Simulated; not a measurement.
# ReO2, revPBE0: a self-consistent calculation at fixed positions

Program: an electronic-structure code (development build), plane waves with its own PAW datasets. The system is an isolated atom, molecule or cluster in a periodic box.

## Input

Lengths are in Å, energies in eV and positions fractional. Keys for the starting density, mixing and convergence are left out.

```yaml
crystal:
  lattice:
    - [11.616363, 0.0, 0.0]
    - [0.0, 11.649064, 0.0]
    - [0.0, 0.0, 10.827513]
  atoms:
    - { symbol: Re, position: [0.580436905, 0.58161467, 0.504092817], spin: 2 }
    - { symbol: O, position: [0.419563095, 0.578737771, 0.45013084] }
    - { symbol: O, position: [0.573591129, 0.41838533, 0.54986916] }
kpoints:
  mp_grid: { grid: [1, 1, 1], shift: [0, 0, 0] }
magnetization:
  spin_polarized: true
scf:
  occupations: { method: fermi_dirac, width: 0.0185 }
hamiltonian:
  pseudopotentials: { kind: paw }
  xc: revpbe0
basis:
  ecutwfc: 420
```

## Result

- Free energy: -12001.1000 eV per cell, -4000.3667 eV per atom (its zero depends on the PAW datasets)
- Energy extrapolated to zero smearing: -12001.1000 eV per cell
- Valence electrons: 27
- k-points at the start of the run: 1
- Spin: collinear
- Total spin moment of the cell: about 3.0 μB

Electrons near each atom are the smooth valence density's integral over a sphere (radii in Å: Re 1.40, O 0.95). The spheres may overlap, only waves up to 11 Å⁻¹ are summed, and the values aren't ionic charges. The spin moments are the program's own, from other spheres that don't overlap.

| Atom | Electrons | Spin moment, μB |
|---|---|---|
| Re 1 | 13.31 | 1.39 |
| O 2 | 5.42 | -0.38 |
| O 3 | 5.44 | 0.25 |

Long-wave Fourier components of the smooth valence density, as its integral over the cell times exp(-iG·r), in electrons:

| h k l | d, Å | Re | Im |
|---|---|---|---|
| 0 1 0 | 11.649 | -22.8 | 6.50 |
| 1 0 0 | 11.616 | -23.0 | 6.34 |
| 0 0 1 | 10.828 | -25.3 | 0.37 |
| 1 1 0 | 8.226 | 19.1 | -10.7 |
| 1 -1 0 | 8.226 | 19.7 | 0.13 |
| 0 1 1 | 7.931 | 23.0 | -6.48 |
| 0 1 -1 | 7.931 | 19.8 | -5.90 |
| 1 0 1 | 7.920 | 19.6 | -6.39 |
| 1 0 -1 | 7.920 | 23.4 | -5.69 |
| 1 1 1 | 6.550 | -17.6 | 10.4 |
| 1 1 -1 | 6.550 | -18.0 | 10.1 |
| 1 -1 1 | 6.550 | -15.6 | 0.23 |
| 1 -1 -1 | 6.550 | -21.6 | -0.48 |
| 0 2 0 | 5.824 | 12.5 | -10.1 |

A later search on this cell and these settings reached a state 2.9 meV per atom lower, so the state above isn't the ground state.
